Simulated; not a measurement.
# P2K4Be, PBE: a self-consistent calculation at fixed positions

Program: an electronic-structure code (development build), plane waves with its own PAW datasets. The cell is strained, with displaced atoms. It was generated, and needn't be a real material.

## Input

Lengths are in Å, energies in eV and positions fractional. Keys for the starting density, mixing and convergence are left out.

```yaml
crystal:
  lattice:
    - [5.487469, -0.0605, 0.232224]
    - [-2.796129, 4.724266, -0.000464]
    - [0.383071, -2.929145, 8.468853]
  atoms:
    - { symbol: P, position: [0.075133, 0.159318, 0.241259] }
    - { symbol: P, position: [0.914476, 0.843474, 0.769586] }
    - { symbol: K, position: [0.377023, 0.753117, 0.125741] }
    - { symbol: K, position: [0.616958, 0.252626, 0.872028] }
    - { symbol: K, position: [0.212591, 0.415332, 0.627668] }
    - { symbol: K, position: [0.789888, 0.587671, 0.375516] }
    - { symbol: Be, position: [0.99703, 0.995691, 0.993612] }
kpoints:
  mp_grid: { grid: [4, 4, 2], shift: [0.0, 0.5, 0.5] }
magnetization:
  spin_polarized: false
scf:
  occupations: { method: gaussian, width: 0.0404 }
  lower_state_search: "off"
hamiltonian:
  pseudopotentials: { kind: paw }
  xc: pbe
basis:
  ecutwfc: 420
```

## Result

- Free energy: -7757.8323 eV per cell, -1108.2618 eV per atom (its zero depends on the PAW datasets)
- Energy extrapolated to zero smearing: -7757.8323 eV per cell
- Valence electrons: 48
- k-points at the start of the run: 16
- Spin: not polarised

Electrons near each atom are the smooth valence density's integral over a sphere (radii in Å: P 1.39, K 1.40, Be 1.31). The spheres may overlap, only waves up to 11 Å⁻¹ are summed, and the values aren't ionic charges.

| Atom | Electrons |
|---|---|
| P 1 | 4.40 |
| P 2 | 4.52 |
| K 3 | 7.86 |
| K 4 | 7.86 |
| K 5 | 7.84 |
| K 6 | 7.84 |
| Be 7 | 2.14 |

Long-wave Fourier components of the smooth valence density, as its integral over the cell times exp(-iG·r), in electrons:

| h k l | d, Å | Re | Im |
|---|---|---|---|
| 0 0 1 | 8.516 | 2.53 | 0.19 |
| 1 0 0 | 4.679 | 0.92 | 0.02 |
| 1 -1 0 | 4.657 | 2.29 | -0.09 |
| 0 1 -1 | 4.572 | 1.02 | 0.38 |
| 1 -1 1 | 4.548 | -6.30 | 0.20 |
| 0 1 0 | 4.474 | -6.42 | 0.12 |
| 1 0 -1 | 4.260 | -6.67 | 0.17 |
| 0 0 2 | 4.258 | -6.06 | 0.56 |
| 1 0 1 | 3.958 | -7.42 | -0.35 |
| 1 -1 -1 | 3.741 | -7.58 | -0.52 |
| 0 1 -2 | 3.693 | -6.90 | 0.25 |
| 1 -1 2 | 3.577 | 16.4 | 0.43 |
| 0 1 1 | 3.543 | 16.3 | -0.06 |
| 1 0 -2 | 3.295 | 15.6 | -0.23 |

This state isn't known to be the ground state.
